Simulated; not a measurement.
# CaF, r2SCANh: a self-consistent calculation at fixed positions

Program: an electronic-structure code (development build), plane waves with its own PAW datasets. The cell is a crystal's, with a point defect. It was generated, and needn't be a real material.

## Input

Lengths are in Å, energies in eV and positions fractional. Keys for the starting density, mixing and convergence are left out.

```yaml
crystal:
  lattice:
    - [-0.021848, 2.661586, 2.568322]
    - [2.665547, -0.07398, 2.620454]
    - [2.681277, 2.729449, -0.08971]
  atoms:
    - { symbol: Ca, position: [0.000861, 0.001397, 0.980524] }
    - { symbol: F, position: [0.759968, 0.76021, 0.749088] }
kpoints:
  mp_grid: { grid: [4, 4, 3], shift: [0, 0, 0] }
magnetization:
  spin_polarized: false
scf:
  occupations: { method: fermi_dirac }
hamiltonian:
  pseudopotentials: { kind: paw }
  xc: r2scanh
basis:
  ecutwfc: 500
```

## Result

The hybrid ran on the mesh above. Its free energy and density were then corrected to a 6×6×6 mesh, by adding the change that an r2SCAN run showed between the two meshes.

- Free energy: -2633.6497 eV per cell, -1316.8248 eV per atom (its zero depends on the PAW datasets)
- Valence electrons: 17
- k-points at the start of the run: 26
- Spin: not polarised

Electrons near each atom are the smooth valence density's integral over a sphere (radii in Å: Ca 1.40, F 0.96). The spheres may overlap, only waves up to 11 Å⁻¹ are summed, and the values aren't ionic charges.

| Atom | Electrons |
|---|---|
| Ca 1 | 8.49 |
| F 2 | 6.78 |

Long-wave Fourier components of the smooth valence density, as its integral over the cell times exp(-iG·r), in electrons:

| h k l | d, Å | Re | Im |
|---|---|---|---|
| 0 0 1 | 3.166 | 5.76 | 6.34 |
| 0 1 0 | 3.141 | 6.16 | 5.54 |
| 1 0 0 | 3.061 | 6.04 | 5.49 |
| 1 1 1 | 3.028 | 4.93 | -4.85 |
| 1 0 1 | 2.730 | -0.14 | 0.91 |
| 0 1 1 | 2.684 | -0.16 | 0.90 |
| 1 1 0 | 2.636 | -0.12 | 0.58 |
| 0 1 -1 | 1.948 | 7.36 | -0.73 |
| 1 -1 0 | 1.917 | 7.22 | 0.02 |
| 1 1 2 | 1.911 | 7.07 | 0.31 |
| 1 0 -1 | 1.894 | 7.07 | -0.68 |
| 1 2 1 | 1.868 | 6.86 | -0.38 |
| 2 1 1 | 1.848 | 6.75 | -0.35 |
| 1 0 2 | 1.664 | 2.33 | -2.53 |

This state isn't known to be the ground state.
